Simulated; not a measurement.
# Ho4Ge8Sn4, a composed functional: a self-consistent calculation at fixed positions

Program: an electronic-structure code (development build), plane waves with its own PAW datasets. The cell is a known structure type with other elements put in, at an estimated volume. It was generated, and needn't be a real material.

## Input

Lengths are in Å, energies in eV and positions fractional. Keys for the starting density, mixing and convergence are left out.

```yaml
crystal:
  lattice:
    - [0.0, 0.0, 9.218576]
    - [4.435629, 0.0, 0.0]
    - [2.217814, 8.352896, -4.609288]
  atoms:
    - { symbol: Ho, position: [0.2543, 0.0, 0.0] }
    - { symbol: Ho, position: [0.7457, 0.0, 0.0] }
    - { symbol: Ge, position: [0.0866, 0.4134, 0.1732] }
    - { symbol: Ge, position: [0.9134, 0.5866, 0.8268] }
    - { symbol: Ge, position: [0.5768, 0.4232, 0.1536] }
    - { symbol: Ge, position: [0.4232, 0.5768, 0.8464] }
    - { symbol: Ho, position: [0.7176, 0.7824, 0.4352] }
    - { symbol: Ho, position: [0.2824, 0.2176, 0.5648] }
    - { symbol: Ge, position: [0.6371, 0.2059, 0.5882] }
    - { symbol: Ge, position: [0.0489, 0.7941, 0.4118] }
    - { symbol: Ge, position: [0.3629, 0.7941, 0.4118] }
    - { symbol: Ge, position: [0.9511, 0.2059, 0.5882] }
    - { symbol: Sn, position: [0.3761, 0.3554, 0.2892] }
    - { symbol: Sn, position: [0.0869, 0.6446, 0.7108] }
    - { symbol: Sn, position: [0.6239, 0.6446, 0.7108] }
    - { symbol: Sn, position: [0.9131, 0.3554, 0.2892] }
kpoints:
  mp_grid: { grid: [3, 4, 2], shift: [0.0, 0.0, 0.5] }
magnetization:
  spin_polarized: false
scf:
  occupations: { method: fermi_dirac, width: 0.0203 }
hamiltonian:
  pseudopotentials: { kind: paw }
  xc: { exchange: r2scan, correlation: pbe }
basis:
  ecutwfc: 500
```

## Result

- Free energy: -103872.2949 eV per cell, -6492.0184 eV per atom (its zero depends on the PAW datasets)
- Energy extrapolated to zero smearing: -103872.2090 eV per cell
- Valence electrons: 252
- k-points at the start of the run: 12 (the crystal's symmetry wasn't imposed)
- Spin: not polarised

Electrons near each atom are the smooth valence density's integral over a sphere (radii in Å: Ho 1.40, Ge 1.40, Sn 1.40). The spheres may overlap, only waves up to 11 Å⁻¹ are summed, and the values aren't ionic charges.

| Atom | Electrons |
|---|---|
| Ho 1 | 18.79 |
| Ho 2 | 18.79 |
| Ge 3 | 13.25 |
| Ge 4 | 13.26 |
| Ge 5 | 12.99 |
| Ge 6 | 12.99 |
| Ho 7 | 19.04 |
| Ho 8 | 19.04 |
| Ge 9 | 13.25 |
| Ge 10 | 13.25 |
| Ge 11 | 13.25 |
| Ge 12 | 13.25 |
| Sn 13 | 12.68 |
| Sn 14 | 12.67 |
| Sn 15 | 12.68 |
| Sn 16 | 12.68 |

Long-wave Fourier components of the smooth valence density, as its integral over the cell times exp(-iG·r), in electrons:

| h k l | d, Å | Re | Im |
|---|---|---|---|
| 0 0 1 | 8.353 | -27.0 | 0.01 |
| 1 0 0 | 8.071 | 1.88 | 0.00 |
| 1 0 -1 | 8.071 | 1.89 | 0.00 |
| 1 0 1 | 4.766 | -9.61 | 0.00 |
| 1 0 -2 | 4.766 | -9.61 | 0.00 |
| 2 0 -1 | 4.609 | -13.0 | 0.01 |
| 0 1 0 | 4.287 | -13.5 | 0.00 |
| 0 1 1 | 4.287 | -13.5 | 0.00 |
| 0 0 2 | 4.176 | 17.9 | 0.00 |
| 2 0 0 | 4.036 | -13.6 | 0.00 |
| 2 0 -2 | 4.036 | -13.6 | -0.01 |
| 1 1 0 | 3.997 | -12.9 | 0.00 |
| 1 -1 -1 | 3.997 | -12.9 | 0.00 |
| 1 1 -1 | 3.606 | 10.3 | -0.01 |

This state isn't known to be the ground state.
